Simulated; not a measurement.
# Fe4Ge2O8, revPBE: a self-consistent calculation at fixed positions

Program: an electronic-structure code (development build), plane waves with its own PAW datasets. The cell is a known structure type with other elements put in, at an estimated volume. It was generated, and needn't be a real material.

## Input

Lengths are in Å, energies in eV and positions fractional. Keys for the starting density, mixing and convergence are left out.

```yaml
crystal:
  lattice:
    - [0.0, 4.08831125, 4.08831125]
    - [4.08831125, 0.0, 4.08831125]
    - [4.08831125, 4.08831125, 0.0]
  atoms:
    - { symbol: Fe, position: [0.625, 0.625, 0.625] }
    - { symbol: Fe, position: [0.125, 0.625, 0.625] }
    - { symbol: Fe, position: [0.625, 0.625, 0.125] }
    - { symbol: Fe, position: [0.625, 0.125, 0.625] }
    - { symbol: Ge, position: [0.0, 0.0, 0.0] }
    - { symbol: Ge, position: [0.25, 0.25, 0.25] }
    - { symbol: O, position: [0.3678, 0.3678, 0.3678] }
    - { symbol: O, position: [0.3534, 0.8822, 0.8822] }
    - { symbol: O, position: [0.3678, 0.3678, 0.8966] }
    - { symbol: O, position: [0.8822, 0.3534, 0.8822] }
    - { symbol: O, position: [0.8966, 0.3678, 0.3678] }
    - { symbol: O, position: [0.8822, 0.8822, 0.8822] }
    - { symbol: O, position: [0.3678, 0.8966, 0.3678] }
    - { symbol: O, position: [0.8822, 0.8822, 0.3534] }
kpoints:
  mp_grid: { grid: [4, 4, 4], shift: [0.0, 0.0, 0.0] }
magnetization:
  spin_polarized: false
scf:
  occupations: { method: fermi_dirac }
  lower_state_search: "off"
hamiltonian:
  pseudopotentials: { kind: paw }
  xc: revpbe
basis:
  ecutwfc: 420
```

## Result

- Free energy: -31073.3439 eV per cell, -2219.5246 eV per atom (its zero depends on the PAW datasets)
- Energy extrapolated to zero smearing: -31073.1277 eV per cell
- Valence electrons: 140
- k-points at the start of the run: 8
- Spin: not polarised

Electrons near each atom are the smooth valence density's integral over a sphere (radii in Å: Fe 1.40, Ge 1.40, O 0.95). The spheres may overlap, only waves up to 11 Å⁻¹ are summed, and the values aren't ionic charges.

| Atom | Electrons |
|---|---|
| Fe 1 | 15.78 |
| Fe 2 | 15.78 |
| Fe 3 | 15.78 |
| Fe 4 | 15.78 |
| Ge 5 | 16.22 |
| Ge 6 | 16.22 |
| O 7 | 5.84 |
| O 8 | 5.84 |
| O 9 | 5.84 |
| O 10 | 5.84 |
| O 11 | 5.84 |
| O 12 | 5.84 |
| O 13 | 5.84 |
| O 14 | 5.84 |

Long-wave Fourier components of the smooth valence density, as its integral over the cell times exp(-iG·r), in electrons:

| h k l | d, Å | Re | Im |
|---|---|---|---|
| 0 0 1 | 4.721 | -5.80 | 5.80 |
| 0 1 0 | 4.721 | -5.80 | 5.80 |
| 1 0 0 | 4.721 | -5.80 | 5.80 |
| 1 1 1 | 4.721 | -5.80 | -5.80 |
| 0 1 -1 | 2.891 | 18.9 | 0.00 |
| 1 0 -1 | 2.891 | 18.9 | 0.00 |
| 1 1 2 | 2.891 | 18.9 | 0.00 |
| 1 2 1 | 2.891 | 18.9 | 0.00 |
| 1 -1 0 | 2.891 | 18.9 | 0.00 |
| 2 1 1 | 2.891 | 18.9 | 0.00 |
| 0 1 2 | 2.465 | 23.3 | 23.3 |
| 0 2 1 | 2.465 | 23.3 | 23.3 |
| 1 0 2 | 2.465 | 23.3 | 23.3 |
| 1 1 -1 | 2.465 | 23.3 | -23.3 |

This state isn't known to be the ground state.
